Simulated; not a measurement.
# CrF6Mg, a composed functional: a self-consistent calculation at fixed positions

Program: an electronic-structure code (development build), plane waves with its own PAW datasets. The cell is strained, with displaced atoms. It was generated, and needn't be a real material.

## Input

Lengths are in Å, energies in eV and positions fractional. Keys for the starting density, mixing and convergence are left out.

```yaml
crystal:
  lattice:
    - [5.104136, 0.036568, 0.00858]
    - [-2.520399, 4.478274, 0.092911]
    - [-0.013729, -2.901117, 4.437001]
  atoms:
    - { symbol: Cr, position: [0.995135, 0.994875, 0.016214] }
    - { symbol: F, position: [0.28184, 0.950517, 0.796633] }
    - { symbol: F, position: [0.869302, 0.086866, 0.712324] }
    - { symbol: F, position: [0.648316, 0.495756, 0.728434] }
    - { symbol: F, position: [0.754341, 0.068451, 0.228372] }
    - { symbol: F, position: [0.099165, 0.88641, 0.262608] }
    - { symbol: F, position: [0.314764, 0.497291, 0.212215] }
    - { symbol: Mg, position: [0.503128, 0.99424, 0.51103] }
kpoints:
  mp_grid: { grid: [3, 3, 2], shift: [0, 0, 0] }
magnetization:
  spin_polarized: false
scf:
  occupations: { method: fermi_dirac }
hamiltonian:
  pseudopotentials: { kind: paw }
  xc:
    exchange: pbe
    correlation: pbe
    exx: { coeff: 0.275, omega: 0.164 }
basis:
  ecutwfc: 420
```

## Result

The hybrid ran on the mesh above. Its free energy and density were then corrected to a 4×5×4 mesh, by adding the change that a PBE run showed between the two meshes.

- Free energy: -10153.3015 eV per cell, -1269.1627 eV per atom (its zero depends on the PAW datasets)
- Valence electrons: 66
- k-points at the start of the run: 10
- Spin: not polarised

Electrons near each atom are the smooth valence density's integral over a sphere (radii in Å: Cr 1.40, F 0.96, Mg 1.40). The spheres may overlap, only waves up to 11 Å⁻¹ are summed, and the values aren't ionic charges.

| Atom | Electrons |
|---|---|
| Cr 1 | 14.37 |
| F 2 | 6.76 |
| F 3 | 6.75 |
| F 4 | 6.73 |
| F 5 | 6.79 |
| F 6 | 6.75 |
| F 7 | 6.75 |
| Mg 8 | 9.94 |

Long-wave Fourier components of the smooth valence density, as its integral over the cell times exp(-iG·r), in electrons:

| h k l | d, Å | Re | Im |
|---|---|---|---|
| 0 0 1 | 4.499 | 4.18 | -0.65 |
| 1 0 0 | 4.270 | 4.79 | 0.81 |
| 1 -1 0 | 4.216 | 6.18 | 1.37 |
| 0 1 -1 | 4.209 | -0.01 | 0.69 |
| 0 1 0 | 3.816 | 26.6 | 0.47 |
| 1 0 -1 | 3.683 | 22.3 | 1.50 |
| 1 -1 1 | 3.661 | 25.1 | -1.44 |
| 1 0 1 | 2.723 | 8.06 | -7.33 |
| 1 -1 -1 | 2.704 | 6.02 | 0.92 |
| 0 1 -2 | 2.644 | 11.3 | -0.53 |
| 1 1 -1 | 2.599 | -3.16 | 3.08 |
| 1 -2 1 | 2.568 | 2.46 | -4.99 |
| 2 -1 0 | 2.552 | 6.31 | 1.70 |
| 0 1 1 | 2.359 | 3.52 | 0.52 |

This state isn't known to be the ground state.
